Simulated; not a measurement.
# Sc4Ge8Rh4, a composed functional: a self-consistent calculation at fixed positions

Program: an electronic-structure code (development build), plane waves with its own PAW datasets. The cell is a known structure type with other elements put in, then strained and with its atoms displaced. It was generated, and needn't be a real material.

## Input

Lengths are in Å, energies in eV and positions fractional. Keys for the starting density, mixing and convergence are left out.

```yaml
crystal:
  lattice:
    - [6.620973, -0.059966, -0.213054]
    - [-0.03836, 3.988799, -0.032334]
    - [-0.322256, -0.076453, 9.835764]
  atoms:
    - { symbol: Sc, position: [0.255318, 0.227803, 0.315273] }
    - { symbol: Sc, position: [0.28709, 0.761001, 0.818398] }
    - { symbol: Sc, position: [0.726095, 0.272513, 0.163895] }
    - { symbol: Sc, position: [0.751941, 0.740053, 0.67695] }
    - { symbol: Ge, position: [0.237717, 0.209295, 0.027429] }
    - { symbol: Ge, position: [0.2655, 0.772982, 0.534518] }
    - { symbol: Ge, position: [0.723088, 0.279747, 0.465863] }
    - { symbol: Ge, position: [0.755138, 0.786147, 0.967168] }
    - { symbol: Rh, position: [0.583709, 0.261606, 0.911659] }
    - { symbol: Rh, position: [0.908911, 0.74498, 0.39005] }
    - { symbol: Rh, position: [0.087996, 0.239914, 0.600261] }
    - { symbol: Rh, position: [0.434929, 0.754131, 0.111312] }
    - { symbol: Ge, position: [0.964547, 0.258916, 0.836204] }
    - { symbol: Ge, position: [0.52715, 0.725706, 0.335298] }
    - { symbol: Ge, position: [0.467811, 0.262474, 0.658509] }
    - { symbol: Ge, position: [0.0419, 0.762092, 0.163155] }
kpoints:
  mp_grid: { grid: [3, 5, 2], shift: [0.0, 0.0, 0.0] }
magnetization:
  spin_polarized: false
scf:
  occupations: { method: fermi_dirac }
  lower_state_search: "off"
hamiltonian:
  pseudopotentials: { kind: paw }
  xc:
    exchange: { pbe: { weight: 1.0, kappa: 0.592, mu: 0.2077 } }
    correlation: pbe
basis:
  ecutwfc: 420
```

## Result

- Free energy: -68376.3218 eV per cell, -4273.5201 eV per atom (its zero depends on the PAW datasets)
- Energy extrapolated to zero smearing: -68376.2616 eV per cell
- Valence electrons: 224
- k-points at the start of the run: 16
- Spin: not polarised

Electrons near each atom are the smooth valence density's integral over a sphere (radii in Å: Sc 1.40, Ge 1.40, Rh 1.40). The spheres may overlap, only waves up to 11 Å⁻¹ are summed, and the values aren't ionic charges.

| Atom | Electrons |
|---|---|
| Sc 1 | 9.69 |
| Sc 2 | 9.62 |
| Sc 3 | 9.71 |
| Sc 4 | 9.63 |
| Ge 5 | 13.25 |
| Ge 6 | 13.32 |
| Ge 7 | 13.28 |
| Ge 8 | 13.41 |
| Rh 9 | 16.65 |
| Rh 10 | 16.47 |
| Rh 11 | 16.50 |
| Rh 12 | 16.65 |
| Ge 13 | 13.13 |
| Ge 14 | 13.44 |
| Ge 15 | 13.26 |
| Ge 16 | 13.18 |

Long-wave Fourier components of the smooth valence density, as its integral over the cell times exp(-iG·r), in electrons:

| h k l | d, Å | Re | Im |
|---|---|---|---|
| 0 0 1 | 9.819 | 1.38 | -2.14 |
| 1 0 0 | 6.609 | -7.52 | 1.03 |
| 1 0 -1 | 5.656 | -13.5 | 0.87 |
| 1 0 1 | 5.325 | -11.9 | 4.16 |
| 0 0 2 | 4.910 | 16.9 | -2.25 |
| 1 0 -2 | 4.070 | 24.3 | 1.87 |
| 0 1 0 | 3.988 | 2.34 | 0.22 |
| 1 0 2 | 3.824 | -27.0 | 4.18 |
| 0 1 -1 | 3.717 | -26.0 | -1.58 |
| 0 1 1 | 3.673 | 36.9 | -0.96 |
| 1 -1 0 | 3.444 | 4.80 | -7.39 |
| 1 1 0 | 3.385 | 2.80 | -8.96 |
| 2 0 0 | 3.305 | -5.40 | -2.20 |
| 0 0 3 | 3.273 | 2.91 | 3.03 |

This state isn't known to be the ground state.
